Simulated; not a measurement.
# Br2H2Ca2, r2SCAN: a self-consistent calculation at fixed positions

Program: an electronic-structure code (development build), plane waves with its own PAW datasets. The cell is a known structure type with other elements put in, at an estimated volume. It was generated, and needn't be a real material.

## Input

Lengths are in Å, energies in eV and positions fractional. Keys for the starting density, mixing and convergence are left out.

```yaml
crystal:
  lattice:
    - [3.98667, 0.0, 0.0]
    - [0.0, 3.98667, 0.0]
    - [0.0, 0.0, 7.090754]
  atoms:
    - { symbol: Br, position: [0.25, 0.25, 0.6495] }
    - { symbol: Br, position: [0.75, 0.75, 0.3505] }
    - { symbol: H, position: [0.75, 0.25, 0.0] }
    - { symbol: H, position: [0.25, 0.75, 0.0] }
    - { symbol: Ca, position: [0.25, 0.25, 0.1949] }
    - { symbol: Ca, position: [0.75, 0.75, 0.8051] }
kpoints:
  mp_grid: { grid: [5, 5, 3], shift: [0.5, 0.5, 0.0] }
magnetization:
  spin_polarized: false
scf:
  occupations: { method: cold, width: 0.1455 }
  lower_state_search: "off"
hamiltonian:
  pseudopotentials: { kind: paw }
  xc: r2scan
basis:
  ecutwfc: 500
```

## Result

- Free energy: -9269.9550 eV per cell, -1544.9925 eV per atom (its zero depends on the PAW datasets)
- Energy extrapolated to zero smearing: -9269.9550 eV per cell
- Valence electrons: 36
- k-points at the start of the run: 12
- Spin: not polarised

Electrons near each atom are the smooth valence density's integral over a sphere (radii in Å: Br 1.40, H 0.66, Ca 1.40). The spheres may overlap, only waves up to 11 Å⁻¹ are summed, and the values aren't ionic charges.

| Atom | Electrons |
|---|---|
| Br 1 | 6.18 |
| Br 2 | 6.18 |
| H 3 | 0.66 |
| H 4 | 0.66 |
| Ca 5 | 8.35 |
| Ca 6 | 8.35 |

Long-wave Fourier components of the smooth valence density, as its integral over the cell times exp(-iG·r), in electrons:

| h k l | d, Å | Re | Im |
|---|---|---|---|
| 0 0 1 | 7.091 | 0.82 | 0.00 |
| 0 0 2 | 3.545 | -10.2 | 0.00 |
| 0 1 1 | 3.475 | -5.77 | 0.00 |
| 0 1 -1 | 3.475 | 5.77 | 0.00 |
| 1 0 1 | 3.475 | -5.77 | 0.00 |
| 1 0 -1 | 3.475 | 5.77 | 0.00 |
| 1 1 0 | 2.819 | -14.1 | 0.00 |
| 1 -1 0 | 2.819 | 14.1 | 0.00 |
| 0 1 2 | 2.649 | -10.6 | 0.00 |
| 0 1 -2 | 2.649 | 10.6 | 0.00 |
| 1 0 2 | 2.649 | -10.6 | 0.00 |
| 1 0 -2 | 2.649 | 10.6 | 0.00 |
| 1 1 1 | 2.620 | 0.64 | 0.00 |
| 1 1 -1 | 2.620 | 0.64 | 0.00 |

This state isn't known to be the ground state.
